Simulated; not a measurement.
# Br8Pr4, a composed functional +U: a self-consistent calculation at fixed positions

Program: an electronic-structure code (development build), plane waves with its own PAW datasets. The cell is a known structure type with other elements put in, at an estimated volume. It was generated, and needn't be a real material.

## Input

Lengths are in Å, energies in eV and positions fractional. Keys for the starting density, mixing and convergence are left out.

```yaml
crystal:
  lattice:
    - [0.0, 5.694461, 5.694461]
    - [5.694461, 0.0, 5.694461]
    - [5.694461, 5.694461, 0.0]
  atoms:
    - { symbol: Br, position: [0.62596, 0.62596, 0.62596] }
    - { symbol: Br, position: [0.12212, 0.62596, 0.62596] }
    - { symbol: Br, position: [0.62596, 0.62596, 0.12212] }
    - { symbol: Br, position: [0.62596, 0.12212, 0.62596] }
    - { symbol: Pr, position: [0.36083, 0.36083, 0.36083] }
    - { symbol: Pr, position: [0.91751, 0.36083, 0.36083] }
    - { symbol: Pr, position: [0.36083, 0.36083, 0.91751] }
    - { symbol: Pr, position: [0.36083, 0.91751, 0.36083] }
    - { symbol: Br, position: [0.11142, 0.11142, 0.11142] }
    - { symbol: Br, position: [0.66574, 0.11142, 0.11142] }
    - { symbol: Br, position: [0.11142, 0.11142, 0.66574] }
    - { symbol: Br, position: [0.11142, 0.66574, 0.11142] }
kpoints:
  mp_grid: { grid: [3, 3, 3], shift: [0.0, 0.0, 0.0] }
magnetization:
  spin_polarized: false
scf:
  occupations: { method: fermi_dirac, width: 0.0101 }
hamiltonian:
  pseudopotentials: { kind: paw }
  xc: { exchange: r2scan, correlation: pbesol }
  hubbard:
    projectors: all-electron-ortho-atomic
    sites: [{ species: Pr, l: f, u_eff: 6.56 }]
basis:
  ecutwfc: 500
```

## Result

- Free energy: -50242.6730 eV per cell, -4186.8894 eV per atom (its zero depends on the PAW datasets)
- Energy extrapolated to zero smearing: -50242.6710 eV per cell
- Valence electrons: 108
- k-points at the start of the run: 14 (the crystal's symmetry wasn't imposed)
- Spin: not polarised

Electrons near each atom are the smooth valence density's integral over a sphere (radii in Å: Br 1.40, Pr 1.40). The spheres may overlap, only waves up to 11 Å⁻¹ are summed, and the values aren't ionic charges.

| Atom | Electrons |
|---|---|
| Br 1 | 6.18 |
| Br 2 | 6.18 |
| Br 3 | 6.18 |
| Br 4 | 6.18 |
| Pr 5 | 10.41 |
| Pr 6 | 10.41 |
| Pr 7 | 10.41 |
| Pr 8 | 10.41 |
| Br 9 | 6.24 |
| Br 10 | 6.24 |
| Br 11 | 6.24 |
| Br 12 | 6.24 |

Eigenvalues of the Hubbard occupation matrices (for one spin):

- Pr 5 4f: 0.00 0.01 0.01 0.01 0.01 0.02 0.99
- Pr 6 4f: 0.00 0.01 0.01 0.01 0.01 0.02 0.99
- Pr 7 4f: 0.00 0.01 0.01 0.01 0.01 0.02 0.99
- Pr 8 4f: 0.00 0.01 0.01 0.01 0.01 0.02 0.99

Long-wave Fourier components of the smooth valence density, as its integral over the cell times exp(-iG·r), in electrons:

| h k l | d, Å | Re | Im |
|---|---|---|---|
| 0 0 1 | 6.575 | -8.70 | -16.8 |
| 0 1 0 | 6.575 | -8.70 | -16.8 |
| 1 0 0 | 6.575 | -8.70 | -16.8 |
| 1 1 1 | 6.575 | -8.70 | 16.8 |
| 0 1 1 | 5.694 | -3.69 | 0.00 |
| 1 0 1 | 5.694 | -3.69 | 0.00 |
| 1 1 0 | 5.694 | -3.69 | 0.00 |
| 0 1 -1 | 4.027 | 1.73 | 0.00 |
| 1 0 -1 | 4.027 | 1.73 | 0.00 |
| 1 1 2 | 4.027 | 1.70 | 0.00 |
| 1 2 1 | 4.027 | 1.73 | 0.00 |
| 1 -1 0 | 4.027 | 1.70 | 0.00 |
| 2 1 1 | 4.027 | 1.73 | 0.00 |
| 0 1 2 | 3.434 | 10.2 | -7.58 |

A later search on this cell and these settings reached a state 1.1 meV per atom lower, so the state above isn't the ground state.
